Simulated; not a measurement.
# SmRh2Si2, r2SCAN: a self-consistent calculation at fixed positions

Program: an electronic-structure code (development build), plane waves with its own PAW datasets. The cell is a known structure type with other elements put in, at an estimated volume. It was generated, and needn't be a real material.

## Input

Lengths are in Å, energies in eV and positions fractional. Keys for the starting density, mixing and convergence are left out.

```yaml
crystal:
  lattice:
    - [0.0, 4.037998, 0.0]
    - [4.037998, 0.0, 0.0]
    - [2.018999, 2.018999, -4.946523]
  atoms:
    - { symbol: Sm, position: [0.0, 0.0, 0.0] }
    - { symbol: Rh, position: [0.75, 0.25, 0.5] }
    - { symbol: Rh, position: [0.25, 0.75, 0.5] }
    - { symbol: Si, position: [0.375, 0.375, 0.25] }
    - { symbol: Si, position: [0.625, 0.625, 0.75] }
kpoints:
  mp_grid: { grid: [5, 5, 4], shift: [0.5, 0.5, 0.5] }
magnetization:
  spin_polarized: false
scf:
  occupations: { method: fermi_dirac, width: 0.0157 }
  lower_state_search: standard
hamiltonian:
  pseudopotentials: { kind: paw }
  xc: r2scan
basis:
  ecutwfc: 500
```

## Result

- Free energy: -22367.3984 eV per cell, -4473.4797 eV per atom (its zero depends on the PAW datasets)
- Energy extrapolated to zero smearing: -22367.3965 eV per cell
- Valence electrons: 58
- k-points at the start of the run: 50 (the crystal's symmetry wasn't imposed)
- Spin: not polarised

Electrons near each atom are the smooth valence density's integral over a sphere (radii in Å: Sm 1.40, Rh 1.40, Si 1.40). The spheres may overlap, only waves up to 11 Å⁻¹ are summed, and the values aren't ionic charges.

| Atom | Electrons |
|---|---|
| Sm 1 | 13.75 |
| Rh 2 | 16.68 |
| Rh 3 | 16.68 |
| Si 4 | 3.98 |
| Si 5 | 3.98 |

Long-wave Fourier components of the smooth valence density, as its integral over the cell times exp(-iG·r), in electrons:

| h k l | d, Å | Re | Im |
|---|---|---|---|
| 0 0 1 | 4.947 | -16.1 | 0.00 |
| 0 1 0 | 3.739 | 7.93 | 0.00 |
| 0 1 1 | 3.739 | 7.93 | 0.00 |
| 1 0 0 | 3.739 | 7.93 | 0.00 |
| 1 0 1 | 3.739 | 7.93 | 0.00 |
| 1 1 1 | 2.855 | -10.5 | 0.00 |
| 1 -1 0 | 2.855 | -10.5 | 0.00 |
| 0 1 2 | 2.554 | 8.12 | 0.00 |
| 0 1 -1 | 2.554 | 8.12 | 0.00 |
| 1 0 2 | 2.554 | 8.12 | 0.00 |
| 1 0 -1 | 2.554 | 8.12 | 0.00 |
| 0 0 2 | 2.473 | 23.5 | 0.00 |
| 1 1 0 | 2.473 | 24.6 | 0.00 |
| 1 1 2 | 2.473 | 24.6 | 0.00 |

This state isn't known to be the ground state.
